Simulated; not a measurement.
# N2Y2, a composed functional: a self-consistent calculation at fixed positions

Program: an electronic-structure code (development build), plane waves with its own PAW datasets. The cell is disordered. It was generated, and needn't be a real material.

## Input

Lengths are in Å, energies in eV and positions fractional. Keys for the starting density, mixing and convergence are left out.

```yaml
crystal:
  lattice:
    - [3.728384, 0.077837, 0.739491]
    - [-0.282375, 4.368111, 0.023085]
    - [0.176841, 0.079788, 4.121924]
  atoms:
    - { symbol: "N", position: [0.127347, 0.263107, 0.49909] }
    - { symbol: "N", position: [0.745114, 0.184098, 0.369639] }
    - { symbol: "Y", position: [0.448534, 0.217477, 0.92869] }
    - { symbol: "Y", position: [0.898989, 0.694453, 0.214752] }
kpoints:
  mp_grid: { grid: [5, 4, 5], shift: [0.0, 0.0, 0.5] }
magnetization:
  spin_polarized: false
scf:
  occupations: { method: fermi_dirac, width: 0.1001 }
  lower_state_search: "off"
hamiltonian:
  pseudopotentials: { kind: paw }
  xc: { exchange: rpw86, correlation: lda }
basis:
  ecutwfc: 420
```

## Result

- Free energy: -8652.3992 eV per cell, -2163.0998 eV per atom (its zero depends on the PAW datasets)
- Energy extrapolated to zero smearing: -8652.3775 eV per cell
- Valence electrons: 32
- k-points at the start of the run: 51
- Spin: not polarised

Electrons near each atom are the smooth valence density's integral over a sphere (radii in Å: N 1.02, Y 1.40). The spheres may overlap, only waves up to 11 Å⁻¹ are summed, and the values aren't ionic charges.

| Atom | Electrons |
|---|---|
| N 1 | 4.80 |
| N 2 | 4.96 |
| Y 3 | 9.10 |
| Y 4 | 9.08 |

Long-wave Fourier components of the smooth valence density, as its integral over the cell times exp(-iG·r), in electrons:

| h k l | d, Å | Re | Im |
|---|---|---|---|
| 0 1 0 | 4.371 | 0.30 | -8.38 |
| 0 0 1 | 4.007 | 0.93 | -6.81 |
| 1 0 0 | 3.689 | 1.44 | 2.87 |
| 1 0 1 | 3.107 | 0.39 | -7.21 |
| 0 1 1 | 3.003 | 4.62 | 3.34 |
| 0 1 -1 | 2.907 | -4.69 | 0.92 |
| 1 -1 0 | 2.889 | 1.10 | -6.04 |
| 1 1 0 | 2.755 | -5.98 | 6.12 |
| 1 -1 1 | 2.551 | -0.73 | -6.56 |
| 1 1 1 | 2.514 | -0.28 | 5.11 |
| 1 0 -1 | 2.440 | -9.70 | 4.29 |
| 0 2 0 | 2.186 | -9.69 | -4.95 |
| 1 -1 -1 | 2.179 | 1.64 | -6.89 |
| 1 1 -1 | 2.085 | -2.91 | 3.00 |

This state isn't known to be the ground state.
